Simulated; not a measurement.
# Cu2S4SnIr, r2SCAN: a self-consistent calculation at fixed positions

Program: an electronic-structure code (development build), plane waves with its own PAW datasets. The cell is a known structure type with other elements put in, at an estimated volume. It was generated, and needn't be a real material.

## Input

Lengths are in Å, energies in eV and positions fractional. Keys for the starting density, mixing and convergence are left out.

```yaml
crystal:
  lattice:
    - [5.45486962, 0.0, 0.0]
    - [0.0, 5.45486962, 0.0]
    - [0.0, 0.0, 5.45486962]
  atoms:
    - { symbol: Cu, position: [0.0, 0.5, 0.5003] }
    - { symbol: Cu, position: [0.5, 0.0, 0.4997] }
    - { symbol: S, position: [0.2552, 0.2551, 0.2554] }
    - { symbol: S, position: [0.2551, 0.7448, 0.7446] }
    - { symbol: S, position: [0.7448, 0.7449, 0.2554] }
    - { symbol: S, position: [0.7449, 0.2552, 0.7446] }
    - { symbol: Sn, position: [0.0, 0.0, 0.0] }
    - { symbol: Ir, position: [0.5, 0.5, 0.0] }
kpoints:
  mp_grid: { grid: [4, 4, 4], shift: [0.5, 0.5, 0.5] }
magnetization:
  spin_polarized: false
scf:
  occupations: { method: fermi_dirac, width: 0.0357 }
  lower_state_search: "off"
hamiltonian:
  pseudopotentials: { kind: paw }
  xc: r2scan
basis:
  ecutwfc: 500
```

## Result

- Free energy: -34874.3369 eV per cell, -4359.2921 eV per atom (its zero depends on the PAW datasets)
- Energy extrapolated to zero smearing: -34874.3155 eV per cell
- Valence electrons: 93
- k-points at the start of the run: 8
- Spin: not polarised

Electrons near each atom are the smooth valence density's integral over a sphere (radii in Å: Cu 1.40, S 1.32, Sn 1.40, Ir 1.40). The spheres may overlap, only waves up to 11 Å⁻¹ are summed, and the values aren't ionic charges.

| Atom | Electrons |
|---|---|
| Cu 1 | 18.66 |
| Cu 2 | 18.66 |
| S 3 | 5.50 |
| S 4 | 5.50 |
| S 5 | 5.50 |
| S 6 | 5.50 |
| Sn 7 | 12.41 |
| Ir 8 | 16.05 |

Long-wave Fourier components of the smooth valence density, as its integral over the cell times exp(-iG·r), in electrons:

| h k l | d, Å | Re | Im |
|---|---|---|---|
| 0 0 1 | 5.455 | -9.61 | 0.00 |
| 0 1 0 | 5.455 | -3.47 | 0.00 |
| 1 0 0 | 5.455 | -3.47 | 0.00 |
| 0 1 1 | 3.857 | -2.48 | -0.07 |
| 0 1 -1 | 3.857 | -2.48 | 0.07 |
| 1 0 1 | 3.857 | -2.48 | 0.07 |
| 1 0 -1 | 3.857 | -2.48 | -0.07 |
| 1 1 0 | 3.857 | -10.2 | 0.00 |
| 1 -1 0 | 3.857 | -10.2 | 0.00 |
| 1 1 1 | 3.149 | 48.6 | 11.2 |
| 1 1 -1 | 3.149 | 48.6 | -11.2 |
| 1 -1 1 | 3.149 | 48.6 | -11.2 |
| 1 -1 -1 | 3.149 | 48.6 | 11.2 |
| 0 0 2 | 2.727 | 35.7 | 0.00 |

This state isn't known to be the ground state.
